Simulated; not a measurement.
# O6Hf, PBE: a self-consistent calculation at fixed positions

Program: an electronic-structure code (development build), plane waves with its own PAW datasets. The cell is a known structure type with other elements put in, at an estimated volume. It was generated, and needn't be a real material.

## Input

Lengths are in Å, energies in eV and positions fractional. Keys for the starting density, mixing and convergence are left out.

```yaml
crystal:
  lattice:
    - [4.015744, 0.0, 0.0]
    - [0.0, 4.015744, 0.0]
    - [0.0, 0.0, 4.015744]
  atoms:
    - { symbol: O, position: [0.197, 0.5, 0.5] }
    - { symbol: O, position: [0.5, 0.197, 0.5] }
    - { symbol: O, position: [0.803, 0.5, 0.5] }
    - { symbol: O, position: [0.5, 0.803, 0.5] }
    - { symbol: O, position: [0.5, 0.5, 0.197] }
    - { symbol: O, position: [0.5, 0.5, 0.803] }
    - { symbol: Hf, position: [0.0, 0.0, 0.0] }
kpoints:
  mp_grid: { grid: [5, 5, 5], shift: [0.0, 0.0, 0.0] }
magnetization:
  spin_polarized: false
scf:
  occupations: { method: gaussian, width: 0.0117 }
  lower_state_search: "off"
hamiltonian:
  pseudopotentials: { kind: paw }
  xc: pbe
basis:
  ecutwfc: 420
```

## Result

- Free energy: -19091.1842 eV per cell, -2727.3120 eV per atom (its zero depends on the PAW datasets)
- Energy extrapolated to zero smearing: -19091.1829 eV per cell
- Valence electrons: 62
- k-points at the start of the run: 10
- Spin: not polarised

Electrons near each atom are the smooth valence density's integral over a sphere (radii in Å: O 0.95, Hf 1.40). The spheres may overlap, only waves up to 11 Å⁻¹ are summed, and the values aren't ionic charges.

| Atom | Electrons |
|---|---|
| O 1 | 5.67 |
| O 2 | 5.67 |
| O 3 | 5.67 |
| O 4 | 5.67 |
| O 5 | 5.67 |
| O 6 | 5.67 |
| Hf 7 | 23.49 |

Long-wave Fourier components of the smooth valence density, as its integral over the cell times exp(-iG·r), in electrons:

| h k l | d, Å | Re | Im |
|---|---|---|---|
| 0 0 1 | 4.016 | 3.60 | 0.00 |
| 0 1 0 | 4.016 | 3.60 | 0.00 |
| 1 0 0 | 4.016 | 3.60 | 0.00 |
| 0 1 1 | 2.840 | 19.3 | 0.00 |
| 0 1 -1 | 2.840 | 19.3 | 0.00 |
| 1 0 1 | 2.840 | 19.3 | 0.00 |
| 1 0 -1 | 2.840 | 19.3 | 0.00 |
| 1 1 0 | 2.840 | 19.3 | 0.00 |
| 1 -1 0 | 2.840 | 19.3 | 0.00 |
| 1 1 1 | 2.318 | 21.1 | 0.00 |
| 1 1 -1 | 2.318 | 21.1 | 0.00 |
| 1 -1 1 | 2.318 | 21.1 | 0.00 |
| 1 -1 -1 | 2.318 | 21.1 | 0.00 |
| 0 0 2 | 2.008 | 19.2 | 0.00 |

This state isn't known to be the ground state.
